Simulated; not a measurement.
# La2Ni2Se2P2, r2SCAN: a self-consistent calculation at fixed positions

Program: an electronic-structure code (development build), plane waves with its own PAW datasets. The cell is a known structure type with other elements put in, at an estimated volume. It was generated, and needn't be a real material.

## Input

Lengths are in Å, energies in eV and positions fractional. Keys for the starting density, mixing and convergence are left out.

```yaml
crystal:
  lattice:
    - [4.433766, 0.0, 0.0]
    - [0.0, 4.433766, 0.0]
    - [0.0, 0.0, 8.876079]
  atoms:
    - { symbol: La, position: [0.25, 0.25, 0.1531] }
    - { symbol: La, position: [0.75, 0.75, 0.8469] }
    - { symbol: Ni, position: [0.75, 0.25, 0.5] }
    - { symbol: Ni, position: [0.25, 0.75, 0.5] }
    - { symbol: Se, position: [0.75, 0.25, 0.0] }
    - { symbol: Se, position: [0.25, 0.75, 0.0] }
    - { symbol: P, position: [0.25, 0.25, 0.626] }
    - { symbol: P, position: [0.75, 0.75, 0.374] }
kpoints:
  mp_grid: { grid: [4, 4, 2], shift: [0.0, 0.0, 0.0] }
magnetization:
  spin_polarized: false
scf:
  occupations: { method: fermi_dirac }
  lower_state_search: "off"
hamiltonian:
  pseudopotentials: { kind: paw }
  xc: r2scan
basis:
  ecutwfc: 500
```

## Result

- Free energy: -36699.3345 eV per cell, -4587.4168 eV per atom (its zero depends on the PAW datasets)
- Energy extrapolated to zero smearing: -36699.2605 eV per cell
- Valence electrons: 100
- k-points at the start of the run: 12
- Spin: not polarised

Electrons near each atom are the smooth valence density's integral over a sphere (radii in Å: La 1.40, Ni 1.38, Se 1.40, P 1.39). The spheres may overlap, only waves up to 11 Å⁻¹ are summed, and the values aren't ionic charges.

| Atom | Electrons |
|---|---|
| La 1 | 8.51 |
| La 2 | 8.51 |
| Ni 3 | 17.42 |
| Ni 4 | 17.42 |
| Se 5 | 15.71 |
| Se 6 | 15.71 |
| P 7 | 4.33 |
| P 8 | 4.33 |

Long-wave Fourier components of the smooth valence density, as its integral over the cell times exp(-iG·r), in electrons:

| h k l | d, Å | Re | Im |
|---|---|---|---|
| 0 0 1 | 8.876 | 0.41 | 0.00 |
| 0 0 2 | 4.438 | 53.4 | 0.00 |
| 0 1 1 | 3.966 | -5.59 | 0.00 |
| 0 1 -1 | 3.966 | 5.59 | 0.00 |
| 1 0 1 | 3.966 | -5.59 | 0.00 |
| 1 0 -1 | 3.966 | 5.59 | 0.00 |
| 0 1 2 | 3.137 | -12.0 | 0.00 |
| 0 1 -2 | 3.137 | 12.0 | 0.00 |
| 1 0 2 | 3.137 | -12.0 | 0.00 |
| 1 0 -2 | 3.137 | 12.0 | 0.00 |
| 1 1 0 | 3.135 | 37.9 | 0.00 |
| 1 -1 0 | 3.135 | -37.9 | 0.00 |
| 0 0 3 | 2.959 | -10.4 | 0.00 |
| 1 1 1 | 2.956 | -7.37 | 0.00 |

This state isn't known to be the ground state.
